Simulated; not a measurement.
# Al2Mn4O8, PBE +U: a self-consistent calculation at fixed positions

Program: an electronic-structure code (development build), plane waves with its own PAW datasets. The cell is a known structure type with other elements put in, at an estimated volume. It was generated, and needn't be a real material.

## Input

Lengths are in Å, energies in eV and positions fractional. Keys for the starting density, mixing and convergence are left out.

```yaml
crystal:
  lattice:
    - [0.0, 4.14067016, 4.14067016]
    - [4.14067016, 0.0, 4.14067016]
    - [4.14067016, 4.14067016, 0.0]
  atoms:
    - { symbol: Al, position: [0.0, 0.0, 0.0] }
    - { symbol: Al, position: [0.25, 0.25, 0.25] }
    - { symbol: Mn, position: [0.625, 0.625, 0.625], spin: 4.5 }
    - { symbol: Mn, position: [0.125, 0.625, 0.625], spin: -4.5 }
    - { symbol: Mn, position: [0.625, 0.625, 0.125], spin: 4.5 }
    - { symbol: Mn, position: [0.625, 0.125, 0.625], spin: -4.5 }
    - { symbol: O, position: [0.376, 0.376, 0.376] }
    - { symbol: O, position: [0.378, 0.874, 0.874] }
    - { symbol: O, position: [0.376, 0.376, 0.872] }
    - { symbol: O, position: [0.874, 0.378, 0.874] }
    - { symbol: O, position: [0.872, 0.376, 0.376] }
    - { symbol: O, position: [0.874, 0.874, 0.874] }
    - { symbol: O, position: [0.376, 0.872, 0.376] }
    - { symbol: O, position: [0.874, 0.874, 0.378] }
kpoints:
  mp_grid: { grid: [4, 4, 4], shift: [0.0, 0.0, 0.0] }
magnetization:
  spin_polarized: true
scf:
  occupations: { method: fermi_dirac, width: 0.0611 }
hamiltonian:
  pseudopotentials: { kind: paw }
  xc: pbe
  hubbard: { projectors: atomic, sites: [{ species: Mn, l: d, u_eff: 5.75 }] }
basis:
  ecutwfc: 420
```

## Result

- Free energy: -21207.9784 eV per cell, -1514.8556 eV per atom (its zero depends on the PAW datasets)
- Energy extrapolated to zero smearing: -21207.9227 eV per cell
- Valence electrons: 114
- k-points at the start of the run: 18
- Spin: collinear
- Total spin moment of the cell: about 0.0 μB

Electrons near each atom are the smooth valence density's integral over a sphere (radii in Å: Al 1.40, Mn 1.40, O 0.95). The spheres may overlap, only waves up to 11 Å⁻¹ are summed, and the values aren't ionic charges. The spin moments are the program's own, from other spheres that don't overlap.

| Atom | Electrons | Spin moment, μB |
|---|---|---|
| Al 1 | 3.87 | 0.00 |
| Al 2 | 3.87 | 0.00 |
| Mn 3 | 14.72 | 3.93 |
| Mn 4 | 14.72 | -3.93 |
| Mn 5 | 14.72 | 3.93 |
| Mn 6 | 14.72 | -3.93 |
| O 7 | 5.80 | 0.02 |
| O 8 | 5.80 | -0.02 |
| O 9 | 5.80 | 0.02 |
| O 10 | 5.80 | -0.02 |
| O 11 | 5.80 | -0.02 |
| O 12 | 5.80 | 0.02 |
| O 13 | 5.80 | -0.02 |
| O 14 | 5.80 | 0.02 |

Long-wave Fourier components of the smooth valence density, as its integral over the cell times exp(-iG·r), in electrons:

| h k l | d, Å | Re | Im |
|---|---|---|---|
| 0 0 1 | 4.781 | -16.6 | 16.6 |
| 0 1 0 | 4.781 | -16.6 | 16.6 |
| 1 0 0 | 4.781 | -16.6 | 16.6 |
| 1 1 1 | 4.781 | -16.6 | -16.6 |
| 0 1 -1 | 2.928 | 0.70 | 0.00 |
| 1 0 -1 | 2.928 | 0.70 | 0.00 |
| 1 1 2 | 2.928 | 0.74 | 0.00 |
| 1 2 1 | 2.928 | 0.70 | 0.00 |
| 1 -1 0 | 2.928 | 0.74 | 0.00 |
| 2 1 1 | 2.928 | 0.70 | 0.00 |
| 0 1 2 | 2.497 | 13.1 | 13.1 |
| 0 2 1 | 2.497 | 13.1 | 13.1 |
| 1 0 2 | 2.497 | 13.1 | 13.1 |
| 1 1 -1 | 2.497 | 13.1 | -13.1 |

This state isn't known to be the ground state.
